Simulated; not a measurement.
# TiRu, r2SCAN +U with spin-orbit coupling: a self-consistent calculation at fixed positions

Program: an electronic-structure code (development build), plane waves with its own PAW datasets. The cell is strained, with displaced atoms. It was generated, and needn't be a real material.

## Input

Lengths are in Å, energies in eV and positions fractional. Keys for the starting density, mixing and convergence are left out.

```yaml
crystal:
  lattice:
    - [3.039187, -0.0067, 0.012179]
    - [-0.0067, 3.097396, -0.009951]
    - [0.012179, -0.009951, 3.147392]
  atoms:
    - { symbol: Ti, position: [0.494487, 0.429266, 0.50486] }
    - { symbol: Ru, position: [0.976072, 0.020413, 0.98524] }
kpoints:
  mp_grid: { grid: [6, 6, 6], shift: [0.5, 0.5, 0.0] }
magnetization:
  noncollinear: true
  spin_orbit: true
scf:
  occupations: { method: fermi_dirac, width: 0.0295 }
hamiltonian:
  pseudopotentials: { kind: paw_fr }
  xc: r2scan
  hubbard:
    projectors: all-electron-ortho-atomic
    sites: [{ species: Ru, l: d, u: 4.47, j: 0.46 }]
basis:
  ecutwfc: 500
```

## Result

- Free energy: -8385.6674 eV per cell, -4192.8337 eV per atom (its zero depends on the PAW datasets)
- Energy extrapolated to zero smearing: -8385.6658 eV per cell
- Valence electrons: 28
- k-points at the start of the run: 108
- Spin: spinor wavefunctions, with every site's spin moment under 0.01 μB

Electrons near each atom are the smooth valence density's integral over a sphere (radii in Å: Ti 1.40, Ru 1.40). The spheres may overlap, only waves up to 11 Å⁻¹ are summed, and the values aren't ionic charges.

| Atom | Electrons |
|---|---|
| Ti 1 | 11.15 |
| Ru 2 | 15.43 |

Eigenvalues of the Hubbard occupation matrices (spin and orbital together):

- Ru 2 4d: 0.61 0.61 0.63 0.63 0.84 0.84 0.85 0.85 0.85 0.85

Long-wave Fourier components of the smooth valence density, as the integral over the cell of the density times exp(-iG·r), in electrons:

| h k l | d, Å | Re | Im |
|---|---|---|---|
| 0 0 1 | 3.147 | 2.62 | 1.19 |
| 0 1 0 | 3.097 | 3.21 | -4.53 |
| 1 0 0 | 3.039 | 2.41 | 1.23 |
| 0 1 -1 | 2.215 | 11.4 | 0.97 |
| 0 1 1 | 2.201 | 11.6 | 1.91 |
| 1 0 1 | 2.195 | 11.8 | 1.63 |
| 1 0 -1 | 2.178 | 11.8 | 0.72 |
| 1 -1 0 | 2.174 | 11.1 | -0.29 |
| 1 1 0 | 2.165 | 11.2 | 2.56 |
| 1 -1 1 | 1.797 | 0.67 | 3.45 |
| 1 1 1 | 1.784 | 0.94 | -1.23 |
| 1 1 -1 | 1.782 | 1.07 | -2.30 |
| 1 -1 -1 | 1.780 | 0.77 | 2.34 |
| 0 0 2 | 1.574 | 6.65 | 0.43 |

A later search on this cell and these settings reached a lower state, so the state above isn't the ground state.
